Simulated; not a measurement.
# Te2Si2K2, PBE: a self-consistent calculation at fixed positions

Program: an electronic-structure code (development build), plane waves with its own PAW datasets. The cell is a known structure type with other elements put in, at an estimated volume. It was generated, and needn't be a real material.

## Input

Lengths are in Å, energies in eV and positions fractional. Keys for the starting density, mixing and convergence are left out.

```yaml
crystal:
  lattice:
    - [4.779362, 0.0, 0.0]
    - [-2.389681, 4.139051, 0.0]
    - [0.0, 0.0, 8.877452]
  atoms:
    - { symbol: Te, position: [0.3333, 0.6667, 0.75] }
    - { symbol: Te, position: [0.6666, 0.3333, 0.25] }
    - { symbol: Si, position: [0.3333, 0.6667, 0.25] }
    - { symbol: Si, position: [0.6666, 0.3333, 0.75] }
    - { symbol: K, position: [0.0, 0.0, 0.0] }
    - { symbol: K, position: [0.0, 0.0, 0.5] }
kpoints:
  mp_grid: { grid: [4, 4, 2], shift: [0.0, 0.0, 0.5] }
magnetization:
  spin_polarized: false
scf:
  occupations: { method: methfessel_paxton, width: 0.2094 }
  lower_state_search: "off"
hamiltonian:
  pseudopotentials: { kind: paw }
  xc: pbe
basis:
  ecutwfc: 420
```

## Result

- Free energy: -18306.7876 eV per cell, -3051.1313 eV per atom (its zero depends on the PAW datasets)
- Energy extrapolated to zero smearing: -18306.7753 eV per cell
- Valence electrons: 58
- k-points at the start of the run: 7
- Spin: not polarised

Electrons near each atom are the smooth valence density's integral over a sphere (radii in Å: Te 1.40, Si 1.40, K 1.40). The spheres may overlap, only waves up to 11 Å⁻¹ are summed, and the values aren't ionic charges.

| Atom | Electrons |
|---|---|
| Te 1 | 14.14 |
| Te 2 | 14.14 |
| Si 3 | 3.02 |
| Si 4 | 3.02 |
| K 5 | 7.87 |
| K 6 | 7.87 |

Long-wave Fourier components of the smooth valence density, as its integral over the cell times exp(-iG·r), in electrons:

| h k l | d, Å | Re | Im |
|---|---|---|---|
| 0 0 2 | 4.439 | -15.4 | 0.00 |
| 0 1 0 | 4.139 | -1.25 | 0.00 |
| 1 0 0 | 4.139 | -1.26 | 0.00 |
| 1 -1 0 | 4.139 | -1.26 | 0.00 |
| 0 1 1 | 3.751 | -16.2 | 0.00 |
| 0 1 -1 | 3.751 | 16.2 | 0.00 |
| 1 0 1 | 3.751 | 16.2 | 0.01 |
| 1 0 -1 | 3.751 | -16.2 | -0.01 |
| 1 -1 1 | 3.751 | -16.2 | -0.01 |
| 1 -1 -1 | 3.751 | 16.2 | 0.01 |
| 0 1 2 | 3.027 | 20.6 | 0.00 |
| 0 1 -2 | 3.027 | 20.6 | 0.00 |
| 1 0 2 | 3.027 | 20.6 | 0.00 |
| 1 0 -2 | 3.027 | 20.6 | 0.00 |

This state isn't known to be the ground state.
